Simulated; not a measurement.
# Tl3Se3As, PBE: a self-consistent calculation at fixed positions

Program: an electronic-structure code (development build), plane waves with its own PAW datasets. The cell is strained, with displaced atoms. It was generated, and needn't be a real material.

## Input

Lengths are in Å, energies in eV and positions fractional. Keys for the starting density, mixing and convergence are left out.

```yaml
crystal:
  lattice:
    - [4.688436, 2.62397, 2.056551]
    - [-5.060566, 2.970039, 2.416192]
    - [0.11364, -5.613146, 2.259418]
  atoms:
    - { symbol: Tl, position: [0.17841, 0.229733, 0.586714] }
    - { symbol: Tl, position: [0.599993, 0.222735, 0.203052] }
    - { symbol: Tl, position: [0.216842, 0.589506, 0.241397] }
    - { symbol: Se, position: [0.658117, 0.615055, 0.044085] }
    - { symbol: Se, position: [0.049611, 0.663053, 0.660407] }
    - { symbol: Se, position: [0.639284, 0.02739, 0.644585] }
    - { symbol: As, position: [0.77465, 0.746517, 0.754006] }
kpoints:
  mp_grid: { grid: [4, 4, 4], shift: [0.5, 0.0, 0.5] }
magnetization:
  spin_polarized: false
scf:
  occupations: { method: fermi_dirac }
  lower_state_search: "off"
hamiltonian:
  pseudopotentials: { kind: paw }
  xc: pbe
basis:
  ecutwfc: 420
```

## Result

- Free energy: -55594.3890 eV per cell, -7942.0556 eV per atom (its zero depends on the PAW datasets)
- Energy extrapolated to zero smearing: -55594.3399 eV per cell
- Valence electrons: 102
- k-points at the start of the run: 32
- Spin: not polarised

Electrons near each atom are the smooth valence density's integral over a sphere (radii in Å: Tl 1.40, Se 1.40, As 1.40). The spheres may overlap, only waves up to 11 Å⁻¹ are summed, and the values aren't ionic charges.

| Atom | Electrons |
|---|---|
| Tl 1 | 11.24 |
| Tl 2 | 11.22 |
| Tl 3 | 11.26 |
| Se 4 | 15.06 |
| Se 5 | 15.51 |
| Se 6 | 15.02 |
| As 7 | 14.72 |

Long-wave Fourier components of the smooth valence density, as the integral over the cell of the density times exp(-iG·r), in electrons:

| h k l | d, Å | Re | Im |
|---|---|---|---|
| 0 1 0 | 5.481 | -10.0 | 16.8 |
| 0 0 1 | 5.270 | -7.50 | 17.0 |
| 1 0 0 | 5.020 | -2.97 | 17.4 |
| 0 1 -1 | 5.005 | 1.64 | -4.50 |
| 1 -1 0 | 4.855 | 0.18 | -2.55 |
| 1 0 -1 | 4.705 | -1.02 | 0.01 |
| 1 -1 -1 | 3.596 | 12.5 | -15.3 |
| 1 -1 1 | 3.545 | 13.9 | 0.69 |
| 1 1 -1 | 3.544 | 16.1 | 9.48 |
| 0 1 1 | 3.183 | -26.8 | 19.1 |
| 1 1 0 | 3.108 | -20.3 | 20.0 |
| 1 0 1 | 3.068 | -22.2 | 24.1 |
| 0 2 -1 | 3.010 | 0.38 | 4.20 |
| 1 -2 0 | 2.991 | -13.7 | 1.20 |

This state isn't known to be the ground state.
